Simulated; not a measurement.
# LaP, PBE: a self-consistent calculation at fixed positions

Program: an electronic-structure code (development build), plane waves with its own PAW datasets. The cell is a known structure type with other elements put in, at an estimated volume. It was generated, and needn't be a real material.

## Input

Lengths are in Å, energies in eV and positions fractional. Keys for the starting density, mixing and convergence are left out.

```yaml
crystal:
  lattice:
    - [0.0, 2.997004, 2.997004]
    - [2.997004, 0.0, 2.997004]
    - [2.997004, 2.997004, 0.0]
  atoms:
    - { symbol: La, position: [0.0, 0.0, 0.0] }
    - { symbol: P, position: [0.5, 0.5, 0.5] }
kpoints:
  mp_grid: { grid: [5, 5, 5], shift: [0.0, 0.0, 0.0] }
magnetization:
  spin_polarized: false
scf:
  occupations: { method: cold, width: 0.0419 }
  lower_state_search: "off"
hamiltonian:
  pseudopotentials: { kind: paw }
  xc: pbe
basis:
  ecutwfc: 420
```

## Result

- Free energy: -7008.9245 eV per cell, -3504.4622 eV per atom (its zero depends on the PAW datasets)
- Energy extrapolated to zero smearing: -7008.9243 eV per cell
- Valence electrons: 16
- k-points at the start of the run: 10
- Spin: not polarised

Electrons near each atom are the smooth valence density's integral over a sphere (radii in Å: La 1.40, P 1.39). The spheres may overlap, only waves up to 11 Å⁻¹ are summed, and the values aren't ionic charges.

| Atom | Electrons |
|---|---|
| La 1 | 8.20 |
| P 2 | 4.55 |

Long-wave Fourier components of the smooth valence density, as its integral over the cell times exp(-iG·r), in electrons:

| h k l | d, Å | Re | Im |
|---|---|---|---|
| 0 0 1 | 3.461 | 2.53 | 0.00 |
| 0 1 0 | 3.461 | 2.53 | 0.00 |
| 1 0 0 | 3.461 | 2.53 | 0.00 |
| 1 1 1 | 3.461 | 2.53 | 0.00 |
| 0 1 1 | 2.997 | 5.84 | 0.00 |
| 1 0 1 | 2.997 | 5.84 | 0.00 |
| 1 1 0 | 2.997 | 5.84 | 0.00 |
| 0 1 -1 | 2.119 | 2.20 | 0.00 |
| 1 0 -1 | 2.119 | 2.20 | 0.00 |
| 1 1 2 | 2.119 | 2.20 | 0.00 |
| 1 2 1 | 2.119 | 2.20 | 0.00 |
| 1 -1 0 | 2.119 | 2.20 | 0.00 |
| 2 1 1 | 2.119 | 2.20 | 0.00 |
| 0 1 2 | 1.807 | 0.91 | 0.00 |

This state isn't known to be the ground state.
